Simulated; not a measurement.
# SrTe, a composed functional: a self-consistent calculation at fixed positions

Program: an electronic-structure code (development build), plane waves with its own PAW datasets. The cell is a known structure type with other elements put in, at an estimated volume, with no exact symmetry. It was generated, and needn't be a real material.

## Input

Lengths are in Å, energies in eV and positions fractional. Keys for the starting density, mixing and convergence are left out.

```yaml
crystal:
  lattice:
    - [-0.08053939, 3.22304465, 3.31220726]
    - [3.12976676, 0.06600268, 3.1656652]
    - [3.18251005, 3.12924489, 0.01326038]
  atoms:
    - { symbol: Sr, position: [0.980735, 0.034023, 0.954435] }
    - { symbol: Te, position: [0.54677, 0.48446, 0.480294] }
kpoints:
  mp_grid: { grid: [5, 5, 5], shift: [0.5, 0.5, 0.0] }
magnetization:
  spin_polarized: false
scf:
  occupations: { method: fermi_dirac }
  lower_state_search: "off"
hamiltonian:
  pseudopotentials: { kind: paw }
  xc: { exchange: { b88: 0.23, slater: 0.77 }, correlation: lda }
basis:
  ecutwfc: 420
```

## Result

- Free energy: -10364.3240 eV per cell, -5182.1620 eV per atom (its zero depends on the PAW datasets)
- Energy extrapolated to zero smearing: -10364.3240 eV per cell
- Valence electrons: 26
- k-points at the start of the run: 63
- Spin: not polarised

Electrons near each atom are the smooth valence density's integral over a sphere (radii in Å: Sr 1.40, Te 1.40). The spheres may overlap, only waves up to 11 Å⁻¹ are summed, and the values aren't ionic charges.

| Atom | Electrons |
|---|---|
| Sr 1 | 8.12 |
| Te 2 | 14.35 |

Long-wave Fourier components of the smooth valence density, as its integral over the cell times exp(-iG·r), in electrons:

| h k l | d, Å | Re | Im |
|---|---|---|---|
| 1 0 0 | 3.806 | -5.04 | 4.02 |
| 1 1 1 | 3.682 | -5.47 | 1.92 |
| 0 0 1 | 3.659 | -5.52 | 0.24 |
| 0 1 0 | 3.582 | -5.38 | -2.26 |
| 1 1 0 | 3.227 | 14.9 | -2.44 |
| 0 1 1 | 3.194 | 14.7 | 2.56 |
| 1 0 1 | 3.140 | 14.2 | 0.23 |
| 1 0 -1 | 2.318 | 9.70 | -3.44 |
| 2 1 1 | 2.309 | 9.66 | -1.59 |
| 1 -1 0 | 2.247 | 9.20 | -1.66 |
| 1 1 2 | 2.231 | 9.44 | 1.70 |
| 1 2 1 | 2.225 | 9.78 | 0.11 |
| 0 1 -1 | 2.196 | 9.22 | -1.54 |
| 2 1 0 | 1.991 | -2.86 | 2.85 |

This state isn't known to be the ground state.
